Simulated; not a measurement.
# F6CdTi, a composed functional: a self-consistent calculation at fixed positions

Program: an electronic-structure code (development build), plane waves with its own PAW datasets. The cell is strained, with displaced atoms. It was generated, and needn't be a real material.

## Input

Lengths are in Å, energies in eV and positions fractional. Keys for the starting density, mixing and convergence are left out.

```yaml
crystal:
  lattice:
    - [5.488942, -0.040799, -0.05686]
    - [-2.779804, 4.753042, 0.083236]
    - [-2.806426, 1.653793, 4.878847]
  atoms:
    - { symbol: F, position: [0.382371, 0.975319, 0.212277] }
    - { symbol: F, position: [0.028084, 0.224401, 0.213452] }
    - { symbol: F, position: [0.769041, 0.60408, 0.217365] }
    - { symbol: F, position: [0.609083, 0.042439, 0.775734] }
    - { symbol: F, position: [0.97444, 0.794861, 0.781966] }
    - { symbol: F, position: [0.208994, 0.370467, 0.794982] }
    - { symbol: Cd, position: [0.000769, 0.003143, 0.998803] }
    - { symbol: Ti, position: [0.495934, 0.489016, 0.500481] }
kpoints:
  mp_grid: { grid: [4, 4, 4], shift: [0.0, 0.5, 0.0] }
magnetization:
  spin_polarized: false
scf:
  occupations: { method: cold, width: 0.0231 }
  lower_state_search: "off"
hamiltonian:
  pseudopotentials: { kind: paw }
  xc: { exchange: r2scan, correlation: pbesol }
basis:
  ecutwfc: 500
```

## Result

- Free energy: -15649.1177 eV per cell, -1956.1397 eV per atom (its zero depends on the PAW datasets)
- Energy extrapolated to zero smearing: -15649.1177 eV per cell
- Valence electrons: 74
- k-points at the start of the run: 32
- Spin: not polarised

Electrons near each atom are the smooth valence density's integral over a sphere (radii in Å: F 0.96, Cd 1.40, Ti 1.40). The spheres may overlap, only waves up to 11 Å⁻¹ are summed, and the values aren't ionic charges.

| Atom | Electrons |
|---|---|
| F 1 | 6.73 |
| F 2 | 6.67 |
| F 3 | 6.68 |
| F 4 | 6.70 |
| F 5 | 6.69 |
| F 6 | 6.76 |
| Cd 7 | 19.80 |
| Ti 8 | 9.79 |

Long-wave Fourier components of the smooth valence density, as the integral over the cell of the density times exp(-iG·r), in electrons:

| h k l | d, Å | Re | Im |
|---|---|---|---|
| 0 0 1 | 4.830 | 16.0 | 0.16 |
| 1 -1 -1 | 4.577 | 13.0 | 0.59 |
| 1 0 0 | 4.478 | 12.8 | -0.50 |
| 0 1 0 | 4.468 | 13.3 | -2.54 |
| 0 1 1 | 4.004 | 23.2 | 1.03 |
| 1 0 -1 | 3.965 | 23.1 | -1.37 |
| 1 -1 0 | 3.936 | 23.8 | -0.87 |
| 1 -1 -2 | 2.928 | 22.3 | -0.42 |
| 1 0 1 | 2.865 | 22.5 | -0.02 |
| 0 1 -1 | 2.845 | 21.4 | -1.67 |
| 1 -2 -1 | 2.752 | 7.09 | -0.79 |
| 2 -1 -1 | 2.744 | 1.68 | -1.06 |
| 1 1 0 | 2.718 | 5.10 | -0.75 |
| 0 1 2 | 2.497 | 1.14 | -0.40 |

This state isn't known to be the ground state.
